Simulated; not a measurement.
# Pb2Sn2Rh2AgSbLi2, a composed functional: a self-consistent calculation at fixed positions

Program: an electronic-structure code (development build), plane waves with its own PAW datasets. The cell is a stack of two films. It was generated, and needn't be a real material.

## Input

Lengths are in Å, energies in eV and positions fractional. Keys for the starting density, mixing and convergence are left out.

```yaml
crystal:
  lattice:
    - [4.698219, -0.002424, 0.00118]
    - [-2.347011, -4.143757, 0.071697]
    - [0.003109, -0.219928, 12.182062]
  atoms:
    - { symbol: Pb, position: [0.550996, 0.67975, 0.078619] }
    - { symbol: Pb, position: [0.948936, 0.363305, 0.407401] }
    - { symbol: Sn, position: [0.878224, 0.324781, 0.158719] }
    - { symbol: Sn, position: [0.271308, 0.077294, 0.489879] }
    - { symbol: Rh, position: [0.259745, 0.035657, 0.242854] }
    - { symbol: Rh, position: [0.566529, 0.731146, 0.568556] }
    - { symbol: Ag, position: [0.442676, 0.303095, 0.930612] }
    - { symbol: Sb, position: [0.459923, 0.295474, 0.706769] }
    - { symbol: Li, position: [0.775281, 0.975861, 0.778839] }
    - { symbol: Li, position: [0.136432, 0.654298, 0.849693] }
kpoints:
  mp_grid: { grid: [5, 4, 2], shift: [0.0, 0.5, 0.5] }
magnetization:
  spin_polarized: false
scf:
  occupations: { method: fermi_dirac }
  lower_state_search: "off"
hamiltonian:
  pseudopotentials: { kind: paw }
  xc: { exchange: rpw86, correlation: pbe }
basis:
  ecutwfc: 420
```

## Result

- Free energy: -63602.9188 eV per cell, -6360.2919 eV per atom (its zero depends on the PAW datasets)
- Energy extrapolated to zero smearing: -63602.8210 eV per cell
- Valence electrons: 130
- k-points at the start of the run: 20
- Spin: not polarised

Electrons near each atom are the smooth valence density's integral over a sphere (radii in Å: Pb 1.40, Sn 1.40, Rh 1.40, Ag 1.40, Sb 1.40, Li 1.40). The spheres may overlap, only waves up to 11 Å⁻¹ are summed, and the values aren't ionic charges.

| Atom | Electrons |
|---|---|
| Pb 1 | 12.18 |
| Pb 2 | 12.09 |
| Sn 3 | 12.31 |
| Sn 4 | 12.36 |
| Rh 5 | 16.02 |
| Rh 6 | 16.17 |
| Ag 7 | 18.17 |
| Sb 8 | 13.25 |
| Li 9 | 2.66 |
| Li 10 | 2.50 |

Long-wave Fourier components of the smooth valence density, as its integral over the cell times exp(-iG·r), in electrons:

| h k l | d, Å | Re | Im |
|---|---|---|---|
| 0 0 1 | 12.176 | -4.73 | -8.58 |
| 0 0 2 | 6.088 | 9.51 | -11.6 |
| 0 1 0 | 4.143 | -1.97 | -25.0 |
| 1 0 0 | 4.089 | -29.9 | -12.2 |
| 1 -1 0 | 4.085 | 15.0 | -15.1 |
| 0 0 3 | 4.059 | -13.9 | 8.85 |
| 0 1 1 | 3.965 | -13.2 | -16.0 |
| 1 0 1 | 3.897 | -11.2 | -21.3 |
| 1 -1 -1 | 3.893 | 1.54 | -23.0 |
| 0 1 -1 | 3.880 | -9.75 | 1.14 |
| 1 0 -1 | 3.855 | -5.40 | 28.5 |
| 1 -1 1 | 3.853 | 6.59 | 12.5 |
| 0 1 2 | 3.483 | 8.72 | 10.6 |
| 1 0 2 | 3.423 | 0.11 | 16.2 |

This state isn't known to be the ground state.
